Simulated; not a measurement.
# Ga4Cl6, a composed functional: a self-consistent calculation at fixed positions

Program: an electronic-structure code (development build), plane waves with its own PAW datasets. The cell is a known structure type with other elements put in, then strained and with its atoms displaced. It was generated, and needn't be a real material.

## Input

Lengths are in Å, energies in eV and positions fractional. Keys for the starting density, mixing and convergence are left out.

```yaml
crystal:
  lattice:
    - [-0.091479, 6.78626, 0.04069]
    - [6.002406, -3.472571, -0.026367]
    - [3.904245, -0.090206, -6.383586]
  atoms:
    - { symbol: Ga, position: [0.43146, 0.069323, 0.869913] }
    - { symbol: Ga, position: [0.645141, 0.099866, 0.360101] }
    - { symbol: Ga, position: [0.145743, 0.413905, 0.865319] }
    - { symbol: Ga, position: [0.265958, 0.407629, 0.387866] }
    - { symbol: Cl, position: [0.075197, 0.006959, 0.004239] }
    - { symbol: Cl, position: [0.9362, 0.022817, 0.49625] }
    - { symbol: Cl, position: [0.219654, 0.671232, 0.524884] }
    - { symbol: Cl, position: [0.417662, 0.671926, 0.010059] }
    - { symbol: Cl, position: [0.760776, 0.337922, 0.002398] }
    - { symbol: Cl, position: [0.596742, 0.353249, 0.494444] }
kpoints:
  mp_grid: { grid: [2, 2, 2], shift: [0, 0, 0] }
magnetization:
  spin_polarized: false
scf:
  occupations: { method: fermi_dirac }
hamiltonian:
  pseudopotentials: { kind: paw }
  xc: { exchange: pbe, correlation: pbe, exx: { coeff: 0.096 } }
basis:
  ecutwfc: 420
```

## Result

The hybrid ran on the mesh above. Its free energy and density were then corrected to a 3×4×3 mesh, by adding the change that a PBE run showed between the two meshes.

- Free energy: -21614.5537 eV per cell, -2161.4554 eV per atom (its zero depends on the PAW datasets)
- Valence electrons: 94
- k-points at the start of the run: 8
- Spin: not polarised

Electrons near each atom are the smooth valence density's integral over a sphere (radii in Å: Ga 1.40, Cl 1.28). The spheres may overlap, only waves up to 11 Å⁻¹ are summed, and the values aren't ionic charges.

| Atom | Electrons |
|---|---|
| Ga 1 | 11.95 |
| Ga 2 | 11.95 |
| Ga 3 | 12.03 |
| Ga 4 | 12.04 |
| Cl 5 | 6.26 |
| Cl 6 | 6.31 |
| Cl 7 | 6.28 |
| Cl 8 | 6.29 |
| Cl 9 | 6.28 |
| Cl 10 | 6.27 |

Long-wave Fourier components of the smooth valence density, as its integral over the cell times exp(-iG·r), in electrons:

| h k l | d, Å | Re | Im |
|---|---|---|---|
| 0 0 1 | 6.379 | -0.64 | 0.63 |
| 1 -1 0 | 5.685 | -12.7 | 14.2 |
| 0 1 1 | 5.670 | 0.50 | 1.13 |
| 1 0 0 | 5.598 | -9.35 | -15.8 |
| 0 1 0 | 5.078 | -0.12 | -23.3 |
| 1 -1 -1 | 5.074 | -9.83 | -1.88 |
| 1 0 1 | 4.944 | 12.0 | -1.80 |
| 1 0 -1 | 3.725 | -7.64 | -8.93 |
| 1 -1 1 | 3.722 | 1.64 | -8.16 |
| 0 1 2 | 3.712 | 19.6 | 1.56 |
| 1 -2 -1 | 3.467 | 1.82 | -29.7 |
| 2 -1 0 | 3.392 | 31.3 | 0.61 |
| 1 1 1 | 3.387 | 0.08 | -32.4 |
| 0 1 -1 | 3.234 | 3.58 | 2.51 |

This state isn't known to be the ground state.
